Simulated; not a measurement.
# Sm2SO2, PBE with spin-orbit coupling: a self-consistent calculation at fixed positions

Program: an electronic-structure code (development build), plane waves with its own PAW datasets. The cell is a known structure type with other elements put in, at an estimated volume. It was generated, and needn't be a real material.

## Input

Lengths are in Å, energies in eV and positions fractional. Keys for the starting density, mixing and convergence are left out.

```yaml
crystal:
  lattice:
    - [2.029911, 3.515906, 0.0]
    - [-2.029911, 3.515906, 0.0]
    - [0.0, 0.0, 7.018621]
  atoms:
    - { symbol: Sm, position: [0.3333, 0.3334, 0.29], spin: 5, spin_axis: [0.5, 0.86603, 0.0] }
    - { symbol: Sm, position: [0.6667, 0.6666, 0.71], spin: 5, spin_axis: [0.5, 0.86603, 0.0] }
    - { symbol: S, position: [0.0, 0.0, 0.0] }
    - { symbol: O, position: [0.3333, 0.3334, 0.64] }
    - { symbol: O, position: [0.6667, 0.6666, 0.36] }
kpoints:
  mp_grid: { grid: [5, 5, 3], shift: [0.0, 0.0, 0.0] }
magnetization:
  noncollinear: true
  spin_orbit: true
scf:
  occupations: { method: methfessel_paxton, width: 0.0376 }
hamiltonian:
  pseudopotentials: { kind: paw_fr }
  xc: pbe
basis:
  ecutwfc: 420
```

## Result

- Free energy: -18551.6241 eV per cell, -3710.3248 eV per atom (its zero depends on the PAW datasets)
- Energy extrapolated to zero smearing: -18551.6246 eV per cell
- Valence electrons: 50
- k-points at the start of the run: 38
- Spin: spinor wavefunctions
- Total spin moment of the cell: about (0.0, 9.5, 2.8) μB

Electrons near each atom are the smooth valence density's integral over a sphere (radii in Å: Sm 1.40, S 1.32, O 0.95). The spheres may overlap, only waves up to 11 Å⁻¹ are summed, and the values aren't ionic charges. The spin moments are the program's own, under a smooth weight round each atom that overlaps its neighbours', so an atom can show some of a neighbour's spin and they needn't add up to the total.

| Atom | Electrons | Spin moment (x, y, z), μB |
|---|---|---|
| Sm 1 | 13.61 | -0.02, 4.68, 1.38 |
| Sm 2 | 13.61 | -0.02, 4.68, 1.38 |
| S 3 | 5.25 | 0.00, -0.17, -0.05 |
| O 4 | 5.63 | 0.00, -0.02, -0.01 |
| O 5 | 5.63 | 0.00, -0.02, -0.01 |

Long-wave Fourier components of the smooth valence density, as its integral over the cell times exp(-iG·r), in electrons:

| h k l | d, Å | Re | Im |
|---|---|---|---|
| 0 0 1 | 7.019 | -8.94 | 0.00 |
| 1 0 0 | 3.516 | -11.6 | 0.00 |
| 0 1 0 | 3.516 | -11.6 | 0.00 |
| 1 1 0 | 3.516 | -11.6 | 0.00 |
| 0 0 2 | 3.509 | -15.8 | 0.00 |
| 1 0 1 | 3.143 | -0.72 | 0.00 |
| 1 0 -1 | 3.143 | 17.1 | 0.00 |
| 0 1 1 | 3.143 | -0.71 | 0.00 |
| 0 1 -1 | 3.143 | 17.1 | 0.00 |
| 1 1 1 | 3.143 | 17.1 | 0.00 |
| 1 1 -1 | 3.143 | -0.73 | 0.00 |
| 1 0 2 | 2.484 | 7.94 | 0.00 |
| 1 0 -2 | 2.484 | 9.34 | 0.00 |
| 0 1 2 | 2.484 | 7.95 | 0.00 |

This state isn't known to be the ground state. An open f shell has many self-consistent states, and a run often ends in a higher one.
